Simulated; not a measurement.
# CuSmO2, r2SCAN: a self-consistent calculation at fixed positions

Program: an electronic-structure code (development build), plane waves with its own PAW datasets. The cell is a slab in vacuum. It was generated, and needn't be a real material.

## Input

Lengths are in Å, energies in eV and positions fractional. Keys for the starting density, mixing and convergence are left out.

```yaml
crystal:
  lattice:
    - [5.985518, 0.0, 0.0]
    - [-1.07078, 3.445261, 0.0]
    - [0.0, 0.0, 18.81694425]
  atoms:
    - { symbol: Cu, position: [0.909612, 0.290603, 0.53784411] }
    - { symbol: Sm, position: [0.498711, 0.58639, 0.45172053] }
    - { symbol: O, position: [0.263337, 0.493878, 0.54827947] }
    - { symbol: O, position: [0.645944, 0.140194, 0.52280658] }
kpoints:
  mp_grid: { grid: [3, 5, 1], shift: [0.5, 0.5, 0.0] }
magnetization:
  spin_polarized: false
scf:
  occupations: { method: fermi_dirac }
  lower_state_search: standard
hamiltonian:
  pseudopotentials: { kind: paw }
  xc: r2scan
efield:
  axis: 3
  dipole_correction: true
  amplitude: -0.215
basis:
  ecutwfc: 500
```

## Result

- Free energy: -16018.9275 eV per cell, -4004.7319 eV per atom (its zero depends on the PAW datasets)
- Energy extrapolated to zero smearing: -16018.8087 eV per cell
- Valence electrons: 47
- k-points at the start of the run: 8
- Spin: not polarised

Electrons near each atom are the smooth valence density's integral over a sphere (radii in Å: Cu 1.40, Sm 1.40, O 0.95). The spheres may overlap, only waves up to 11 Å⁻¹ are summed, and the values aren't ionic charges.

| Atom | Electrons |
|---|---|
| Cu 1 | 19.65 |
| Sm 2 | 13.71 |
| O 3 | 5.47 |
| O 4 | 5.87 |

Long-wave Fourier components of the smooth valence density, as its integral over the cell times exp(-iG·r), in electrons:

| h k l | d, Å | Re | Im |
|---|---|---|---|
| 0 0 1 | 18.817 | -44.9 | 2.59 |
| 0 0 2 | 9.409 | 39.0 | -5.29 |
| 0 0 3 | 6.272 | -30.4 | 8.00 |
| 1 0 0 | 5.716 | -2.21 | 8.00 |
| 1 0 1 | 5.469 | 0.77 | -1.43 |
| 1 0 -1 | 5.469 | 2.92 | -14.4 |
| 1 0 2 | 4.885 | 1.27 | -4.42 |
| 1 0 -2 | 4.885 | -3.05 | 19.7 |
| 0 0 4 | 4.704 | 20.5 | -10.4 |
| 1 0 3 | 4.225 | -3.60 | 8.91 |
| 1 0 -3 | 4.225 | 2.90 | -23.2 |
| 0 0 5 | 3.763 | -10.7 | 12.4 |
| 1 0 4 | 3.632 | 5.78 | -11.8 |
| 1 0 -4 | 3.632 | -2.82 | 24.6 |

This state isn't known to be the ground state.
